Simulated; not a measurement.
# As2Gd2S2, r2SCAN: a self-consistent calculation at fixed positions

Program: an electronic-structure code (development build), plane waves with its own PAW datasets. The cell is a known structure type with other elements put in, then strained and with its atoms displaced. It was generated, and needn't be a real material.

## Input

Lengths are in Å, energies in eV and positions fractional. Keys for the starting density, mixing and convergence are left out.

```yaml
crystal:
  lattice:
    - [3.981006, 0.035101, -0.020555]
    - [0.035101, 4.047935, 0.03902]
    - [-0.043491, 0.082559, 8.480422]
  atoms:
    - { symbol: As, position: [0.999662, 0.016505, 0.967191] }
    - { symbol: As, position: [0.611524, 0.406502, 0.040695] }
    - { symbol: Gd, position: [0.963408, 0.565853, 0.253528] }
    - { symbol: Gd, position: [0.600623, 0.053739, 0.686652] }
    - { symbol: S, position: [0.028564, 0.50233, 0.617598] }
    - { symbol: S, position: [0.461652, 0.092266, 0.398761] }
kpoints:
  mp_grid: { grid: [5, 5, 2], shift: [0.5, 0.5, 0.5] }
magnetization:
  spin_polarized: false
scf:
  occupations: { method: fermi_dirac }
  lower_state_search: standard
hamiltonian:
  pseudopotentials: { kind: paw }
  xc: r2scan
basis:
  ecutwfc: 500
```

## Result

- Free energy: -30224.1516 eV per cell, -5037.3586 eV per atom (its zero depends on the PAW datasets)
- Energy extrapolated to zero smearing: -30224.0167 eV per cell
- Valence electrons: 78
- k-points at the start of the run: 25
- Spin: not polarised

Electrons near each atom are the smooth valence density's integral over a sphere (radii in Å: As 1.40, Gd 1.40, S 1.32). The spheres may overlap, only waves up to 11 Å⁻¹ are summed, and the values aren't ionic charges.

| Atom | Electrons |
|---|---|
| As 1 | 14.11 |
| As 2 | 14.31 |
| Gd 3 | 15.92 |
| Gd 4 | 15.89 |
| S 5 | 5.39 |
| S 6 | 5.38 |

Long-wave Fourier components of the smooth valence density, as its integral over the cell times exp(-iG·r), in electrons:

| h k l | d, Å | Re | Im |
|---|---|---|---|
| 0 0 1 | 8.479 | 12.3 | -1.53 |
| 0 0 2 | 4.239 | 0.58 | -10.2 |
| 0 1 0 | 4.047 | 1.56 | -8.99 |
| 1 0 0 | 3.980 | 5.01 | 16.5 |
| 0 1 1 | 3.680 | 3.98 | 18.1 |
| 0 1 -1 | 3.625 | -8.14 | -26.3 |
| 1 0 -1 | 3.618 | 8.50 | 17.2 |
| 1 0 1 | 3.589 | 4.35 | -6.47 |
| 0 1 2 | 2.956 | 1.43 | -2.46 |
| 1 0 -2 | 2.917 | -9.83 | -10.4 |
| 0 1 -2 | 2.899 | 8.30 | -13.0 |
| 1 0 2 | 2.887 | 5.23 | 7.84 |
| 1 1 0 | 2.863 | -0.94 | 9.31 |
| 0 0 3 | 2.826 | 26.8 | 4.70 |

This state isn't known to be the ground state.
